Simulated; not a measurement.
# NiSnF6, r2SCAN +U: a self-consistent calculation at fixed positions

Program: an electronic-structure code (development build), plane waves with its own PAW datasets. The cell is strained, with displaced atoms. It was generated, and needn't be a real material.

## Input

Lengths are in Å, energies in eV and positions fractional. Keys for the starting density, mixing and convergence are left out.

```yaml
crystal:
  lattice:
    - [2.614782, 4.502018, -0.002231]
    - [-2.571698, 4.477143, -0.001058]
    - [-2.587103, 1.482395, 4.65091]
  atoms:
    - { symbol: Ni, position: [0.498192, 0.020708, 0.492354] }
    - { symbol: Sn, position: [0.964727, 0.026675, 0.986314] }
    - { symbol: F, position: [0.406005, 0.576439, 0.20209] }
    - { symbol: F, position: [0.012476, 0.173016, 0.261419] }
    - { symbol: F, position: [0.793341, 0.800343, 0.228344] }
    - { symbol: F, position: [0.587326, 0.424676, 0.781791] }
    - { symbol: F, position: [0.994452, 0.77898, 0.763844] }
    - { symbol: F, position: [0.178579, 0.23057, 0.72841] }
kpoints:
  mp_grid: { grid: [4, 5, 4], shift: [0.0, 0.5, 0.0] }
magnetization:
  spin_polarized: true
scf:
  occupations: { method: fermi_dirac }
hamiltonian:
  pseudopotentials: { kind: paw }
  xc: r2scan
  hubbard:
    projectors: all-electron-ortho-atomic
    sites: [{ species: Ni, l: d, u_eff: 5.93 }]
basis:
  ecutwfc: 500
```

## Result

- Free energy: -16741.8636 eV per cell, -2092.7330 eV per atom (its zero depends on the PAW datasets)
- Energy extrapolated to zero smearing: -16741.8636 eV per cell
- Valence electrons: 74
- k-points at the start of the run: 42
- Spin: collinear
- Total spin moment of the cell: about 2.0 μB

Electrons near each atom are the smooth valence density's integral over a sphere (radii in Å: Ni 1.38, Sn 1.40, F 0.96). The spheres may overlap, only waves up to 11 Å⁻¹ are summed, and the values aren't ionic charges. The spin moments are the program's own, from other spheres that don't overlap.

| Atom | Electrons | Spin moment, μB |
|---|---|---|
| Ni 1 | 16.31 | 1.87 |
| Sn 2 | 13.10 | 0.00 |
| F 3 | 6.71 | 0.01 |
| F 4 | 6.71 | 0.01 |
| F 5 | 6.78 | 0.01 |
| F 6 | 6.84 | 0.01 |
| F 7 | 6.69 | 0.01 |
| F 8 | 6.72 | 0.01 |

Eigenvalues of the Hubbard occupation matrices (spin up; spin down):

- Ni 1 3d: 1.00 1.00 1.00 1.00 1.00; 0.04 0.04 1.00 1.00 1.00

Long-wave Fourier components of the smooth valence density, as the integral over the cell of the density times exp(-iG·r), in electrons:

| h k l | d, Å | Re | Im |
|---|---|---|---|
| 0 0 1 | 4.651 | -1.64 | 0.28 |
| 1 0 0 | 4.290 | 1.24 | 1.89 |
| 1 1 0 | 4.275 | 0.52 | 3.08 |
| 0 1 1 | 4.259 | -1.73 | 0.22 |
| 1 0 -1 | 3.789 | 16.9 | 1.20 |
| 1 1 1 | 3.774 | 22.6 | 0.79 |
| 0 1 0 | 3.765 | 19.2 | -3.04 |
| 1 0 1 | 2.758 | 21.3 | 4.72 |
| 1 1 -1 | 2.755 | 25.9 | 0.50 |
| 0 1 2 | 2.751 | 24.8 | 0.25 |
| 2 1 0 | 2.603 | 5.29 | -0.11 |
| 1 -1 -1 | 2.593 | 4.05 | 4.40 |
| 1 2 1 | 2.582 | 7.89 | -3.98 |
| 1 0 -2 | 2.374 | -8.49 | -0.08 |

This state isn't known to be the ground state.
